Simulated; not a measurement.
# LaCs2F6Ga, PBE: a self-consistent calculation at fixed positions

Program: an electronic-structure code (development build), plane waves with its own PAW datasets. The cell is a known structure type with other elements put in, at an estimated volume. It was generated, and needn't be a real material.

## Input

Lengths are in Å, energies in eV and positions fractional. Keys for the starting density, mixing and convergence are left out.

```yaml
crystal:
  lattice:
    - [3.254198, 5.636434, 0.0]
    - [-3.254198, 5.636434, 0.0]
    - [0.0, 0.0, 5.29712]
  atoms:
    - { symbol: La, position: [0.0, 0.0, 0.5] }
    - { symbol: Cs, position: [0.3333, 0.3333, 0.2699] }
    - { symbol: Cs, position: [0.6666, 0.6667, 0.7301] }
    - { symbol: F, position: [0.1388, 0.1392, 0.7618] }
    - { symbol: F, position: [0.722, 0.1388, 0.7618] }
    - { symbol: F, position: [0.1392, 0.722, 0.7618] }
    - { symbol: F, position: [0.278, 0.8608, 0.2382] }
    - { symbol: F, position: [0.8608, 0.8612, 0.2382] }
    - { symbol: F, position: [0.8612, 0.278, 0.2382] }
    - { symbol: Ga, position: [0.0, 0.0, 0.0] }
kpoints:
  mp_grid: { grid: [3, 3, 4], shift: [0.0, 0.0, 0.5] }
magnetization:
  spin_polarized: false
scf:
  occupations: { method: fermi_dirac }
  lower_state_search: "off"
hamiltonian:
  pseudopotentials: { kind: paw }
  xc: pbe
total_charge: 2
basis:
  ecutwfc: 420
```

## Result

- Free energy: -26247.2152 eV per cell, -2624.7215 eV per atom (its zero depends on the PAW datasets)
- Energy extrapolated to zero smearing: -26247.2152 eV per cell
- Valence electrons: 82
- k-points at the start of the run: 12
- Spin: not polarised

Electrons near each atom are the smooth valence density's integral over a sphere (radii in Å: La 1.40, Cs 1.40, F 0.96, Ga 1.40). The spheres may overlap, only waves up to 11 Å⁻¹ are summed, and the values aren't ionic charges.

| Atom | Electrons |
|---|---|
| La 1 | 9.08 |
| Cs 2 | 6.63 |
| Cs 3 | 6.63 |
| F 4 | 6.74 |
| F 5 | 6.74 |
| F 6 | 6.74 |
| F 7 | 6.74 |
| F 8 | 6.74 |
| F 9 | 6.74 |
| Ga 10 | 12.46 |

Long-wave Fourier components of the smooth valence density, as its integral over the cell times exp(-iG·r), in electrons:

| h k l | d, Å | Re | Im |
|---|---|---|---|
| 0 1 0 | 5.636 | 27.3 | 0.00 |
| 1 0 0 | 5.636 | 27.3 | 0.00 |
| 1 1 0 | 5.636 | 27.3 | 0.00 |
| 0 0 1 | 5.297 | 4.87 | 0.00 |
| 0 1 1 | 3.860 | 4.59 | 0.00 |
| 0 1 -1 | 3.860 | 6.66 | 0.00 |
| 1 0 1 | 3.860 | 4.59 | 0.00 |
| 1 0 -1 | 3.860 | 6.66 | 0.00 |
| 1 1 1 | 3.860 | 6.66 | 0.00 |
| 1 1 -1 | 3.860 | 4.59 | 0.00 |
| 1 2 0 | 3.254 | 12.7 | 0.06 |
| 1 -1 0 | 3.254 | 12.7 | 0.06 |
| 2 1 0 | 3.254 | 12.7 | -0.05 |
| 0 2 0 | 2.818 | -3.74 | 0.00 |

This state isn't known to be the ground state.
